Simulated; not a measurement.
# V2NbO3, BLYP: a self-consistent calculation at fixed positions

Program: an electronic-structure code (development build), plane waves with its own PAW datasets. The cell is a known structure type with other elements put in, at an estimated volume. It was generated, and needn't be a real material.

## Input

Lengths are in Å, energies in eV and positions fractional. Keys for the starting density, mixing and convergence are left out.

```yaml
crystal:
  lattice:
    - [2.67924938, 4.64059581, 0.0]
    - [-2.67924938, 4.64059581, 0.0]
    - [0.0, 0.0, 3.60321547]
  atoms:
    - { symbol: V, position: [0.3333, 0.3334, 0.5] }
    - { symbol: V, position: [0.6666, 0.6667, 0.5] }
    - { symbol: Nb, position: [0.0, 0.0, 0.0] }
    - { symbol: O, position: [0.5, 0.5, 0.0] }
    - { symbol: O, position: [0.5, 0.0, 0.0] }
    - { symbol: O, position: [0.0, 0.5, 0.0] }
kpoints:
  mp_grid: { grid: [4, 4, 5], shift: [0.0, 0.0, 0.5] }
magnetization:
  spin_polarized: false
scf:
  occupations: { method: gaussian, width: 0.1628 }
  lower_state_search: "off"
hamiltonian:
  pseudopotentials: { kind: paw }
  xc: blyp
total_charge: 2
basis:
  ecutwfc: 420
```

## Result

- Free energy: -12128.8686 eV per cell, -2021.4781 eV per atom (its zero depends on the PAW datasets)
- Energy extrapolated to zero smearing: -12128.8187 eV per cell
- Valence electrons: 55
- k-points at the start of the run: 21
- Spin: not polarised

Electrons near each atom are the smooth valence density's integral over a sphere (radii in Å: V 1.40, Nb 1.40, O 0.95). The spheres may overlap, only waves up to 11 Å⁻¹ are summed, and the values aren't ionic charges.

| Atom | Electrons |
|---|---|
| V 1 | 11.32 |
| V 2 | 11.32 |
| Nb 3 | 10.31 |
| O 4 | 5.41 |
| O 5 | 5.41 |
| O 6 | 5.41 |

Long-wave Fourier components of the smooth valence density, as its integral over the cell times exp(-iG·r), in electrons:

| h k l | d, Å | Re | Im |
|---|---|---|---|
| 0 1 0 | 4.641 | -6.30 | 0.00 |
| 1 0 0 | 4.641 | -6.30 | 0.00 |
| 1 1 0 | 4.641 | -6.30 | 0.00 |
| 0 0 1 | 3.603 | 4.02 | 0.00 |
| 0 1 1 | 2.846 | 9.66 | 0.00 |
| 0 1 -1 | 2.846 | 9.66 | 0.00 |
| 1 0 1 | 2.846 | 9.66 | 0.00 |
| 1 0 -1 | 2.846 | 9.66 | 0.00 |
| 1 1 1 | 2.846 | 9.65 | 0.00 |
| 1 1 -1 | 2.846 | 9.65 | 0.00 |
| 1 -1 0 | 2.679 | 16.7 | 0.01 |
| 1 2 0 | 2.679 | 16.7 | 0.00 |
| 2 1 0 | 2.679 | 16.7 | 0.00 |
| 0 2 0 | 2.320 | 8.90 | 0.00 |

This state isn't known to be the ground state.
